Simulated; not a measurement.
# Ge2ThRu2, a composed functional: a self-consistent calculation at fixed positions

Program: an electronic-structure code (development build), plane waves with its own PAW datasets. The cell is strained, with displaced atoms. It was generated, and needn't be a real material.

## Input

Lengths are in Å, energies in eV and positions fractional. Keys for the starting density, mixing and convergence are left out.

```yaml
crystal:
  lattice:
    - [0.095369, 4.123399, -0.013646]
    - [4.228334, 0.095369, -0.046261]
    - [2.215782, 2.125293, -4.912102]
  atoms:
    - { symbol: Ge, position: [0.365253, 0.422112, 0.227182] }
    - { symbol: Ge, position: [0.648754, 0.645007, 0.731347] }
    - { symbol: Th, position: [0.988082, 0.004818, 0.995424] }
    - { symbol: Ru, position: [0.785723, 0.283324, 0.482132] }
    - { symbol: Ru, position: [0.270372, 0.76333, 0.489233] }
kpoints:
  mp_grid: { grid: [3, 3, 3], shift: [0, 0, 0] }
magnetization:
  spin_polarized: false
scf:
  occupations: { method: fermi_dirac }
hamiltonian:
  pseudopotentials: { kind: paw }
  xc: { preset: r2scan0, exx: 0.193 }
basis:
  ecutwfc: 500
```

## Result

The hybrid ran on the mesh above. Its free energy and density were then corrected to a 5×5×4 mesh, by adding the change that an r2SCAN run showed between the two meshes.

- Free energy: -33628.6861 eV per cell, -6725.7372 eV per atom (its zero depends on the PAW datasets)
- Valence electrons: 72
- k-points at the start of the run: 14
- Spin: not polarised

Electrons near each atom are the smooth valence density's integral over a sphere (radii in Å: Ge 1.40, Th 1.40, Ru 1.40). The spheres may overlap, only waves up to 11 Å⁻¹ are summed, and the values aren't ionic charges.

| Atom | Electrons |
|---|---|
| Ge 1 | 13.74 |
| Ge 2 | 13.72 |
| Th 3 | 8.51 |
| Ru 4 | 15.60 |
| Ru 5 | 15.54 |

Long-wave Fourier components of the smooth valence density, as the integral over the cell of the density times exp(-iG·r), in electrons:

| h k l | d, Å | Re | Im |
|---|---|---|---|
| 0 0 1 | 4.881 | -18.4 | -2.12 |
| 0 1 1 | 3.908 | -7.55 | 1.11 |
| 0 1 0 | 3.846 | -12.1 | 3.57 |
| 1 0 1 | 3.804 | -12.1 | -0.82 |
| 1 0 0 | 3.788 | -6.94 | 0.84 |
| 1 1 1 | 3.019 | 4.11 | 2.41 |
| 1 -1 0 | 2.885 | 3.02 | 4.04 |
| 0 1 2 | 2.606 | 15.7 | 0.71 |
| 1 1 2 | 2.591 | 19.9 | -2.11 |
| 1 0 2 | 2.561 | 13.0 | 2.62 |
| 0 1 -1 | 2.551 | 14.3 | -4.18 |
| 1 0 -1 | 2.546 | 14.6 | -1.92 |
| 1 1 0 | 2.545 | 17.5 | -4.97 |
| 1 -1 -1 | 2.495 | 15.0 | -1.86 |

This state isn't known to be the ground state.
